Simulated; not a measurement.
# Th8Se16, a composed functional: a self-consistent calculation at fixed positions

Program: an electronic-structure code (development build), plane waves with its own PAW datasets. The cell is disordered. It was generated, and needn't be a real material.

## Input

Lengths are in Å, energies in eV and positions fractional. Keys for the starting density, mixing and convergence are left out.

```yaml
crystal:
  lattice:
    - [7.954492, 0.436561, 0.256584]
    - [-0.927672, 9.322148, 0.061353]
    - [-0.082159, -1.045589, 8.950248]
  atoms:
    - { symbol: Th, position: [0.147463, 0.914204, 0.935972] }
    - { symbol: Th, position: [0.576029, 0.777402, 0.917533] }
    - { symbol: Th, position: [0.211006, 0.753873, 0.551538] }
    - { symbol: Th, position: [0.227147, 0.212869, 0.718263] }
    - { symbol: Th, position: [0.345792, 0.557509, 0.168761] }
    - { symbol: Th, position: [0.173858, 0.047618, 0.332284] }
    - { symbol: Th, position: [0.683698, 0.160624, 0.677388] }
    - { symbol: Th, position: [0.674828, 0.78806, 0.526119] }
    - { symbol: Se, position: [0.217978, 0.238891, 0.067449] }
    - { symbol: Se, position: [0.107075, 0.358777, 0.325143] }
    - { symbol: Se, position: [0.729236, 0.466593, 0.856234] }
    - { symbol: Se, position: [0.735252, 0.045039, 0.337582] }
    - { symbol: Se, position: [0.911844, 0.677922, 0.76327] }
    - { symbol: Se, position: [0.889585, 0.431925, 0.600298] }
    - { symbol: Se, position: [0.330039, 0.444335, 0.516224] }
    - { symbol: Se, position: [0.65794, 0.254347, 0.018141] }
    - { symbol: Se, position: [0.806052, 0.29551, 0.267787] }
    - { symbol: Se, position: [0.738858, 0.554237, 0.138442] }
    - { symbol: Se, position: [0.922854, 0.571623, 0.373504] }
    - { symbol: Se, position: [0.613569, 0.473899, 0.397299] }
    - { symbol: Se, position: [0.488158, 0.871662, 0.24859] }
    - { symbol: Se, position: [0.044338, 0.437575, 0.946265] }
    - { symbol: Se, position: [0.291842, 0.549003, 0.794926] }
    - { symbol: Se, position: [0.017516, 0.750878, 0.196861] }
kpoints:
  mp_grid: { grid: [3, 2, 2], shift: [0.5, 0.5, 0.5] }
magnetization:
  spin_polarized: false
scf:
  occupations: { method: gaussian, width: 0.1435 }
  lower_state_search: "off"
hamiltonian:
  pseudopotentials: { kind: paw }
  xc:
    exchange: { pbe: { weight: 1.0, kappa: 1.035, mu: 0.2098 } }
    correlation: { pbe: { weight: 1.0, beta: 0.0542 } }
basis:
  ecutwfc: 420
```

## Result

- Free energy: -193380.1953 eV per cell, -8057.5081 eV per atom (its zero depends on the PAW datasets)
- Energy extrapolated to zero smearing: -193380.0671 eV per cell
- Valence electrons: 352
- k-points at the start of the run: 6
- Spin: not polarised

Electrons near each atom are the smooth valence density's integral over a sphere (radii in Å: Th 1.40, Se 1.40). The spheres may overlap, only waves up to 11 Å⁻¹ are summed, and the values aren't ionic charges.

| Atom | Electrons |
|---|---|
| Th 1 | 8.49 |
| Th 2 | 8.48 |
| Th 3 | 8.51 |
| Th 4 | 8.49 |
| Th 5 | 8.50 |
| Th 6 | 8.51 |
| Th 7 | 8.45 |
| Th 8 | 8.53 |
| Se 9 | 15.05 |
| Se 10 | 15.26 |
| Se 11 | 15.11 |
| Se 12 | 15.05 |
| Se 13 | 15.12 |
| Se 14 | 15.10 |
| Se 15 | 15.14 |
| Se 16 | 14.94 |
| Se 17 | 15.12 |
| Se 18 | 15.11 |
| Se 19 | 15.34 |
| Se 20 | 15.20 |
| Se 21 | 15.08 |
| Se 22 | 14.99 |
| Se 23 | 15.02 |
| Se 24 | 15.05 |

Long-wave Fourier components of the smooth valence density, as the integral over the cell of the density times exp(-iG·r), in electrons:

| h k l | d, Å | Re | Im |
|---|---|---|---|
| 0 1 0 | 9.305 | -87.8 | -9.96 |
| 0 0 1 | 8.958 | -1.75 | -37.9 |
| 1 0 0 | 7.962 | 28.1 | 25.1 |
| 0 1 -1 | 6.831 | 10.7 | 9.91 |
| 1 -1 0 | 6.181 | -27.8 | -12.0 |
| 0 1 1 | 6.133 | -4.16 | -21.4 |
| 1 0 1 | 5.987 | 14.5 | -6.81 |
| 1 1 0 | 5.926 | -24.3 | -16.5 |
| 1 0 -1 | 5.917 | -14.0 | -5.97 |
| 1 -1 1 | 5.291 | 7.33 | -11.6 |
| 1 1 -1 | 5.084 | 15.8 | -11.2 |
| 1 -1 -1 | 4.906 | -5.85 | -22.6 |
| 1 1 1 | 4.812 | -15.9 | -13.1 |
| 0 2 0 | 4.652 | 16.4 | 20.2 |

This state isn't known to be the ground state.
